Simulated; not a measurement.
# CoS4Mo2, PBE with spin-orbit coupling: a self-consistent calculation at fixed positions

Program: an electronic-structure code (development build), plane waves with its own PAW datasets. The cell is strained, with displaced atoms. It was generated, and needn't be a real material.

## Input

Lengths are in Å, energies in eV and positions fractional. Keys for the starting density, mixing and convergence are left out.

```yaml
crystal:
  lattice:
    - [-0.028346, 3.200786, -0.049641]
    - [3.629382, -1.710549, 5.107016]
    - [2.720831, 0.053537, -5.033047]
  atoms:
    - { symbol: Co, position: [0.976512, 0.984425, 0.942158] }
    - { symbol: S, position: [0.309685, 0.720409, 0.005574] }
    - { symbol: S, position: [0.660667, 0.293777, 0.035286] }
    - { symbol: S, position: [0.116138, 0.25076, 0.46286] }
    - { symbol: S, position: [0.885975, 0.791437, 0.577406] }
    - { symbol: Mo, position: [0.252908, 0.516451, 0.266474] }
    - { symbol: Mo, position: [0.734278, 0.492385, 0.722791] }
kpoints:
  mp_grid: { grid: [6, 3, 4], shift: [0.5, 0.0, 0.0] }
magnetization:
  noncollinear: true
  spin_orbit: true
scf:
  occupations: { method: gaussian, width: 0.1201 }
hamiltonian:
  pseudopotentials: { kind: paw_fr }
  xc: pbe
basis:
  ecutwfc: 420
```

## Result

- Free energy: -18649.0869 eV per cell, -2664.1553 eV per atom (its zero depends on the PAW datasets)
- Energy extrapolated to zero smearing: -18649.0661 eV per cell
- Valence electrons: 69
- k-points at the start of the run: 36
- Spin: spinor wavefunctions, with every site's spin moment under 0.01 μB

Electrons near each atom are the smooth valence density's integral over a sphere (radii in Å: Co 1.39, S 1.32, Mo 1.40). The spheres may overlap, only waves up to 11 Å⁻¹ are summed, and the values aren't ionic charges.

| Atom | Electrons |
|---|---|
| Co 1 | 17.31 |
| S 2 | 5.88 |
| S 3 | 6.05 |
| S 4 | 5.78 |
| S 5 | 6.03 |
| Mo 6 | 13.44 |
| Mo 7 | 13.38 |

Long-wave Fourier components of the smooth valence density, as its integral over the cell times exp(-iG·r), in electrons:

| h k l | d, Å | Re | Im |
|---|---|---|---|
| 0 1 0 | 5.595 | -8.63 | 2.10 |
| 0 0 1 | 5.135 | 11.6 | 5.22 |
| 0 1 -1 | 5.052 | 16.7 | -4.15 |
| 0 1 1 | 3.153 | 10.6 | 6.87 |
| 1 -1 0 | 3.101 | 12.4 | 0.59 |
| 0 2 -1 | 3.096 | 13.0 | -3.09 |
| 1 0 0 | 3.052 | 13.3 | 1.56 |
| 0 1 -2 | 2.860 | 21.3 | -9.13 |
| 1 -1 1 | 2.816 | 19.4 | 6.36 |
| 0 2 0 | 2.798 | 17.7 | 3.23 |
| 1 0 -1 | 2.769 | 21.5 | -3.32 |
| 0 0 2 | 2.567 | 2.61 | 5.19 |
| 1 -2 1 | 2.532 | 4.10 | 2.45 |
| 0 2 -2 | 2.526 | -9.39 | -4.86 |

This state isn't known to be the ground state.
